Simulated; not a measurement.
# AuLa, r2SCAN: a self-consistent calculation at fixed positions

Program: an electronic-structure code (development build), plane waves with its own PAW datasets. The cell is a known structure type with other elements put in, then strained and with its atoms displaced. It was generated, and needn't be a real material.

## Input

Lengths are in Å, energies in eV and positions fractional. Keys for the starting density, mixing and convergence are left out.

```yaml
crystal:
  lattice:
    - [3.557871, -0.007476, 0.007785]
    - [-0.007476, 3.593971, 0.004538]
    - [0.007785, 0.004538, 3.532964]
  atoms:
    - { symbol: Au, position: [0.980981, 0.016424, 0.000359] }
    - { symbol: La, position: [0.418538, 0.454468, 0.548249] }
kpoints:
  mp_grid: { grid: [5, 5, 5], shift: [0.0, 0.5, 0.5] }
magnetization:
  spin_polarized: false
scf:
  occupations: { method: fermi_dirac }
  lower_state_search: "off"
hamiltonian:
  pseudopotentials: { kind: paw }
  xc: r2scan
basis:
  ecutwfc: 500
```

## Result

- Free energy: -19429.1576 eV per cell, -9714.5788 eV per atom (its zero depends on the PAW datasets)
- Energy extrapolated to zero smearing: -19429.1282 eV per cell
- Valence electrons: 30
- k-points at the start of the run: 63
- Spin: not polarised

Electrons near each atom are the smooth valence density's integral over a sphere (radii in Å: Au 1.40, La 1.40). The spheres may overlap, only waves up to 11 Å⁻¹ are summed, and the values aren't ionic charges.

| Atom | Electrons |
|---|---|
| Au 1 | 18.12 |
| La 2 | 8.41 |

Long-wave Fourier components of the smooth valence density, as its integral over the cell times exp(-iG·r), in electrons:

| h k l | d, Å | Re | Im |
|---|---|---|---|
| 0 1 0 | 3.594 | 8.41 | -2.90 |
| 1 0 0 | 3.558 | 8.83 | -0.96 |
| 0 0 1 | 3.533 | 8.48 | 1.52 |
| 1 -1 0 | 2.534 | 12.4 | 2.81 |
| 1 1 0 | 2.523 | 11.7 | 2.13 |
| 0 1 1 | 2.523 | 12.6 | -1.08 |
| 0 1 -1 | 2.516 | 12.0 | 0.54 |
| 1 0 1 | 2.512 | 12.4 | 1.71 |
| 1 0 -1 | 2.501 | 11.5 | 3.15 |
| 1 -1 1 | 2.060 | 5.49 | 1.73 |
| 1 1 1 | 2.058 | 5.85 | -0.68 |
| 1 -1 -1 | 2.058 | 5.70 | 0.80 |
| 1 1 -1 | 2.049 | 6.49 | -1.34 |
| 0 2 0 | 1.797 | 6.25 | -0.79 |

This state isn't known to be the ground state.
